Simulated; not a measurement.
# Zr4As4, PBE: a self-consistent calculation at fixed positions

Program: an electronic-structure code (development build), plane waves with its own PAW datasets. The cell is strained, with displaced atoms. It was generated, and needn't be a real material.

## Input

Lengths are in Å, energies in eV and positions fractional. Keys for the starting density, mixing and convergence are left out.

```yaml
crystal:
  lattice:
    - [2.010656, 3.212571, 0.028069]
    - [-1.860264, 3.125743, -0.055014]
    - [0.281029, -0.052619, 13.170074]
  atoms:
    - { symbol: Zr, position: [0.338337, 0.328833, 0.132066] }
    - { symbol: Zr, position: [0.599754, 0.709347, 0.619575] }
    - { symbol: Zr, position: [0.343609, 0.334606, 0.36555] }
    - { symbol: Zr, position: [0.645052, 0.665001, 0.88971] }
    - { symbol: As, position: [0.029131, 0.954305, 0.987382] }
    - { symbol: As, position: [0.040566, 0.98113, 0.482106] }
    - { symbol: As, position: [0.709639, 0.722936, 0.267925] }
    - { symbol: As, position: [0.301107, 0.329301, 0.767998] }
kpoints:
  mp_grid: { grid: [5, 6, 2], shift: [0.5, 0.5, 0.5] }
magnetization:
  spin_polarized: false
scf:
  occupations: { method: fermi_dirac }
  lower_state_search: "off"
hamiltonian:
  pseudopotentials: { kind: paw }
  xc: pbe
basis:
  ecutwfc: 420
```

## Result

- Free energy: -36166.2121 eV per cell, -4520.7765 eV per atom (its zero depends on the PAW datasets)
- Energy extrapolated to zero smearing: -36166.1415 eV per cell
- Valence electrons: 108
- k-points at the start of the run: 30
- Spin: not polarised

Electrons near each atom are the smooth valence density's integral over a sphere (radii in Å: Zr 1.40, As 1.40). The spheres may overlap, only waves up to 11 Å⁻¹ are summed, and the values aren't ionic charges.

| Atom | Electrons |
|---|---|
| Zr 1 | 9.97 |
| Zr 2 | 9.90 |
| Zr 3 | 10.44 |
| Zr 4 | 10.32 |
| As 5 | 14.54 |
| As 6 | 14.42 |
| As 7 | 14.61 |
| As 8 | 14.29 |

Long-wave Fourier components of the smooth valence density, as its integral over the cell times exp(-iG·r), in electrons:

| h k l | d, Å | Re | Im |
|---|---|---|---|
| 0 0 1 | 13.161 | 0.62 | -2.37 |
| 0 0 2 | 6.580 | 0.58 | 11.2 |
| 0 0 3 | 4.387 | 1.76 | 2.76 |
| 1 0 0 | 3.369 | -1.78 | -6.60 |
| 0 0 4 | 3.290 | 13.9 | -0.25 |
| 1 0 1 | 3.290 | 7.12 | -2.35 |
| 1 0 -1 | 3.239 | -5.21 | 1.45 |
| 0 1 0 | 3.233 | 2.68 | 5.92 |
| 0 1 -1 | 3.170 | -5.43 | 1.29 |
| 1 1 0 | 3.167 | -6.39 | 2.47 |
| 0 1 1 | 3.110 | 1.79 | -2.84 |
| 1 1 -1 | 3.086 | -3.69 | 0.04 |
| 1 1 1 | 3.072 | 3.54 | 6.78 |
| 1 0 2 | 3.039 | 24.4 | 1.09 |

This state isn't known to be the ground state.
